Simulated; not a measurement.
# Ni6Sn2, r2SCAN: a self-consistent calculation at fixed positions

Program: an electronic-structure code (development build), plane waves with its own PAW datasets. The cell is strained, with displaced atoms. It was generated, and needn't be a real material.

## Input

Lengths are in Å, energies in eV and positions fractional. Keys for the starting density, mixing and convergence are left out.

```yaml
crystal:
  lattice:
    - [7.410923, 0.04324, 0.112421]
    - [0.02162, 3.769585, 0.02094]
    - [0.056211, 0.02094, 3.748936]
  atoms:
    - { symbol: Ni, position: [0.00339, 0.499402, 0.510113] }
    - { symbol: Ni, position: [0.498236, 0.510754, 0.496002] }
    - { symbol: Ni, position: [0.249379, 0.987192, 0.495625] }
    - { symbol: Ni, position: [0.746196, 0.9928, 0.497903] }
    - { symbol: Ni, position: [0.245362, 0.49894, 0.995699] }
    - { symbol: Ni, position: [0.751898, 0.504668, 0.006938] }
    - { symbol: Sn, position: [0.995894, 0.004795, 0.99184] }
    - { symbol: Sn, position: [0.513004, 0.001663, 0.002328] }
kpoints:
  mp_grid: { grid: [3, 5, 5], shift: [0.0, 0.5, 0.5] }
magnetization:
  spin_polarized: false
scf:
  occupations: { method: fermi_dirac }
  lower_state_search: "off"
hamiltonian:
  pseudopotentials: { kind: paw }
  xc: r2scan
basis:
  ecutwfc: 500
```

## Result

- Free energy: -47149.8634 eV per cell, -5893.7329 eV per atom (its zero depends on the PAW datasets)
- Energy extrapolated to zero smearing: -47149.7888 eV per cell
- Valence electrons: 136
- k-points at the start of the run: 38
- Spin: not polarised

Electrons near each atom are the smooth valence density's integral over a sphere (radii in Å: Ni 1.38, Sn 1.40). The spheres may overlap, only waves up to 11 Å⁻¹ are summed, and the values aren't ionic charges.

| Atom | Electrons |
|---|---|
| Ni 1 | 17.80 |
| Ni 2 | 17.78 |
| Ni 3 | 17.75 |
| Ni 4 | 17.86 |
| Ni 5 | 17.75 |
| Ni 6 | 17.85 |
| Sn 7 | 12.56 |
| Sn 8 | 12.55 |

Long-wave Fourier components of the smooth valence density, as the integral over the cell of the density times exp(-iG·r), in electrons:

| h k l | d, Å | Re | Im |
|---|---|---|---|
| 1 0 0 | 7.408 | 0.40 | 0.80 |
| 0 1 0 | 3.769 | -10.7 | 2.79 |
| 0 0 1 | 3.748 | -10.7 | 0.07 |
| 2 0 0 | 3.704 | -10.9 | -2.73 |
| 1 0 1 | 3.385 | 1.75 | 3.31 |
| 1 1 0 | 3.375 | -0.88 | 0.23 |
| 1 -1 0 | 3.344 | -0.90 | 2.66 |
| 1 0 -1 | 3.304 | 0.10 | -0.46 |
| 2 0 1 | 2.675 | -11.0 | 1.22 |
| 0 1 1 | 2.672 | -10.9 | -2.98 |
| 2 1 0 | 2.657 | -11.0 | -2.20 |
| 0 1 -1 | 2.643 | -11.1 | -1.89 |
| 2 -1 0 | 2.627 | -11.0 | 0.55 |
| 2 0 -1 | 2.596 | -11.1 | -1.74 |

This state isn't known to be the ground state. Spin polarisation was switched off, and a magnetic state may lie much lower.
